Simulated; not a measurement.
# Rh4Ce4Ge3, PBE: a self-consistent calculation at fixed positions

Program: an electronic-structure code (development build), plane waves with its own PAW datasets. The cell is a crystal's, with a point defect. It was generated, and needn't be a real material.

## Input

Lengths are in Å, energies in eV and positions fractional. Keys for the starting density, mixing and convergence are left out.

```yaml
crystal:
  lattice:
    - [7.423812, 0.130409, -0.19094]
    - [0.078414, 4.533298, 0.072714]
    - [-0.183024, 0.115915, 7.184787]
  atoms:
    - { symbol: Rh, position: [0.62606, 0.272384, 0.441022] }
    - { symbol: Rh, position: [0.851538, 0.765273, 0.892015] }
    - { symbol: Rh, position: [0.140118, 0.251038, 0.090748] }
    - { symbol: Rh, position: [0.37156, 0.747934, 0.57775] }
    - { symbol: Ce, position: [0.992791, 0.246225, 0.695946] }
    - { symbol: Ce, position: [0.513139, 0.755396, 0.167751] }
    - { symbol: Ce, position: [0.480342, 0.249429, 0.834878] }
    - { symbol: Ce, position: [0.021162, 0.718262, 0.342896] }
    - { symbol: Ge, position: [0.182012, 0.733955, 0.911425] }
    - { symbol: Ge, position: [0.795396, 0.202887, 0.104853] }
    - { symbol: Ge, position: [0.723633, 0.771508, 0.615914] }
kpoints:
  mp_grid: { grid: [3, 4, 3], shift: [0.0, 0.0, 0.5] }
magnetization:
  spin_polarized: false
scf:
  occupations: { method: fermi_dirac }
  lower_state_search: "off"
hamiltonian:
  pseudopotentials: { kind: paw }
  xc: pbe
basis:
  ecutwfc: 420
```

## Result

- Free energy: -64805.2312 eV per cell, -5891.3847 eV per atom (its zero depends on the PAW datasets)
- Energy extrapolated to zero smearing: -64804.8471 eV per cell
- Valence electrons: 158
- k-points at the start of the run: 19
- Spin: not polarised

Electrons near each atom are the smooth valence density's integral over a sphere (radii in Å: Rh 1.40, Ce 1.40, Ge 1.40). The spheres may overlap, only waves up to 11 Å⁻¹ are summed, and the values aren't ionic charges.

| Atom | Electrons |
|---|---|
| Rh 1 | 16.10 |
| Rh 2 | 16.60 |
| Rh 3 | 16.24 |
| Rh 4 | 16.11 |
| Ce 5 | 9.47 |
| Ce 6 | 9.38 |
| Ce 7 | 9.41 |
| Ce 8 | 9.37 |
| Ge 9 | 13.16 |
| Ge 10 | 13.04 |
| Ge 11 | 13.44 |

Long-wave Fourier components of the smooth valence density, as its integral over the cell times exp(-iG·r), in electrons:

| h k l | d, Å | Re | Im |
|---|---|---|---|
| 1 0 0 | 7.413 | 4.32 | 12.5 |
| 0 0 1 | 7.175 | 9.70 | 11.6 |
| 1 0 -1 | 5.295 | 25.0 | -9.31 |
| 1 0 1 | 5.027 | 25.9 | -9.70 |
| 0 1 0 | 4.529 | 1.89 | 11.8 |
| 1 1 0 | 3.929 | 8.15 | 4.78 |
| 0 1 1 | 3.889 | -18.3 | -8.10 |
| 1 -1 0 | 3.804 | -6.31 | 6.50 |
| 0 1 -1 | 3.773 | 26.4 | -9.67 |
| 2 0 0 | 3.707 | -8.96 | -6.54 |
| 0 0 2 | 3.587 | 19.2 | -10.5 |
| 1 1 1 | 3.448 | -13.1 | -3.77 |
| 1 1 -1 | 3.444 | -3.34 | 11.9 |
| 1 -1 -1 | 3.440 | 4.85 | -4.99 |

This state isn't known to be the ground state.
